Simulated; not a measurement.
# Mg2Cu4, HSE06: a self-consistent calculation at fixed positions

Program: an electronic-structure code (development build), plane waves with its own PAW datasets. The cell is strained, with displaced atoms. It was generated, and needn't be a real material.

## Input

Lengths are in Å, energies in eV and positions fractional. Keys for the starting density, mixing and convergence are left out.

```yaml
crystal:
  lattice:
    - [0.050986, 3.429598, 3.432506]
    - [3.514221, -0.023184, 3.506676]
    - [3.473575, 3.463122, 0.017462]
  atoms:
    - { symbol: Mg, position: [0.342244, 0.304031, 0.425859] }
    - { symbol: Mg, position: [0.584101, 0.630512, 0.703542] }
    - { symbol: Cu, position: [0.941424, 0.035087, 0.020312], spin: 1.0 }
    - { symbol: Cu, position: [0.436815, 0.945972, 0.031679], spin: 1.0 }
    - { symbol: Cu, position: [0.056067, 0.962265, 0.509125], spin: 1.0 }
    - { symbol: Cu, position: [0.956328, 0.501405, 0.055594], spin: 1.0 }
kpoints:
  mp_grid: { grid: [3, 3, 3], shift: [0, 0, 0] }
magnetization:
  spin_polarized: true
scf:
  occupations: { method: fermi_dirac, width: 0.034 }
hamiltonian:
  pseudopotentials: { kind: paw }
  xc: hse06
basis:
  ecutwfc: 420
```

## Result

The hybrid ran on the mesh above. Its free energy and density were then corrected to a 5×5×5 mesh, by adding the change that a PBE run showed between the two meshes.

- Free energy: -30344.2354 eV per cell, -5057.3726 eV per atom (its zero depends on the PAW datasets)
- Valence electrons: 96
- k-points at the start of the run: 14
- Spin: collinear
- Total spin moment of the cell: about -0.7 μB

Electrons near each atom are the smooth valence density's integral over a sphere (radii in Å: Mg 1.40, Cu 1.40). The spheres may overlap, only waves up to 11 Å⁻¹ are summed, and the values aren't ionic charges. The spin moments are the program's own, from other spheres that don't overlap.

| Atom | Electrons | Spin moment, μB |
|---|---|---|
| Mg 1 | 9.16 | -0.03 |
| Mg 2 | 9.16 | -0.03 |
| Cu 3 | 18.87 | -0.06 |
| Cu 4 | 19.00 | -0.06 |
| Cu 5 | 18.94 | -0.04 |
| Cu 6 | 18.76 | -0.05 |

Long-wave Fourier components of the smooth valence density, as its integral over the cell times exp(-iG·r), in electrons:

| h k l | d, Å | Re | Im |
|---|---|---|---|
| 0 1 0 | 4.051 | 22.7 | 4.15 |
| 1 1 1 | 4.015 | -15.8 | -3.42 |
| 0 0 1 | 3.988 | 21.7 | -5.84 |
| 1 0 0 | 3.937 | 19.8 | -4.30 |
| 0 1 1 | 3.467 | -4.65 | 0.54 |
| 1 1 0 | 3.460 | 1.38 | -15.4 |
| 1 0 1 | 3.458 | 0.18 | 5.84 |
| 1 2 1 | 2.482 | -6.27 | -17.5 |
| 0 1 -1 | 2.466 | 9.80 | 4.63 |
| 1 1 2 | 2.452 | -9.53 | 1.09 |
| 1 -1 0 | 2.444 | 8.49 | -4.10 |
| 2 1 1 | 2.426 | -16.2 | 16.3 |
| 1 0 -1 | 2.417 | 8.99 | 17.8 |
| 1 2 0 | 2.111 | 38.5 | -0.17 |

This state isn't known to be the ground state.
